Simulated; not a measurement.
# Yb4Au2P4O2, PBE: a self-consistent calculation at fixed positions

Program: an electronic-structure code (development build), plane waves with its own PAW datasets. The cell is a known structure type with other elements put in, then strained and with its atoms displaced. It was generated, and needn't be a real material.

## Input

Lengths are in Å, energies in eV and positions fractional. Keys for the starting density, mixing and convergence are left out.

```yaml
crystal:
  lattice:
    - [0.020829, 4.047228, -0.098736]
    - [7.17803, -1.986452, -0.067363]
    - [-0.854161, 2.194155, -7.453003]
  atoms:
    - { symbol: Yb, position: [0.127455, 0.96588, 0.690427] }
    - { symbol: Yb, position: [0.90535, 0.056698, 0.304804] }
    - { symbol: Yb, position: [0.170596, 0.603473, 0.261329] }
    - { symbol: Yb, position: [0.816163, 0.389128, 0.736512] }
    - { symbol: Au, position: [0.400975, 0.698213, 0.884629] }
    - { symbol: Au, position: [0.573648, 0.28552, 0.130417] }
    - { symbol: P, position: [0.151417, 0.268137, 0.973589] }
    - { symbol: P, position: [0.873517, 0.741738, 0.032176] }
    - { symbol: P, position: [0.502601, 0.630873, 0.550901] }
    - { symbol: P, position: [0.479025, 0.369852, 0.463846] }
    - { symbol: O, position: [0.2731, 0.92024, 0.361344] }
    - { symbol: O, position: [0.717796, 0.076149, 0.645584] }
kpoints:
  mp_grid: { grid: [5, 3, 3], shift: [0.5, 0.0, 0.0] }
magnetization:
  spin_polarized: false
scf:
  occupations: { method: fermi_dirac }
  lower_state_search: "off"
hamiltonian:
  pseudopotentials: { kind: paw }
  xc: pbe
basis:
  ecutwfc: 420
```

## Result

- Free energy: -85647.2073 eV per cell, -7137.2673 eV per atom (its zero depends on the PAW datasets)
- Energy extrapolated to zero smearing: -85646.9053 eV per cell
- Valence electrons: 166
- k-points at the start of the run: 23
- Spin: not polarised

Electrons near each atom are the smooth valence density's integral over a sphere (radii in Å: Yb 1.40, Au 1.40, P 1.39, O 0.95). The spheres may overlap, only waves up to 11 Å⁻¹ are summed, and the values aren't ionic charges.

| Atom | Electrons |
|---|---|
| Yb 1 | 22.09 |
| Yb 2 | 22.07 |
| Yb 3 | 22.08 |
| Yb 4 | 22.12 |
| Au 5 | 18.20 |
| Au 6 | 18.17 |
| P 7 | 4.85 |
| P 8 | 4.94 |
| P 9 | 4.99 |
| P 10 | 5.03 |
| O 11 | 5.64 |
| O 12 | 5.68 |

Long-wave Fourier components of the smooth valence density, as its integral over the cell times exp(-iG·r), in electrons:

| h k l | d, Å | Re | Im |
|---|---|---|---|
| 0 0 1 | 7.410 | -1.12 | -1.06 |
| 0 1 0 | 7.153 | 2.19 | -4.13 |
| 0 1 -1 | 5.426 | -17.1 | 1.37 |
| 0 1 1 | 4.906 | -21.9 | 1.92 |
| 1 -1 1 | 3.818 | 12.0 | 0.27 |
| 1 0 1 | 3.796 | -26.7 | -3.39 |
| 1 0 0 | 3.760 | 17.2 | -4.75 |
| 0 0 2 | 3.705 | -55.8 | -1.90 |
| 1 -1 0 | 3.684 | -18.8 | -1.52 |
| 0 2 0 | 3.576 | 15.7 | -5.80 |
| 0 1 -2 | 3.434 | 19.6 | 6.87 |
| 0 2 -1 | 3.355 | 1.27 | -3.86 |
| 1 -1 2 | 3.163 | -14.3 | 2.04 |
| 0 1 2 | 3.163 | -24.7 | 2.87 |

This state isn't known to be the ground state.
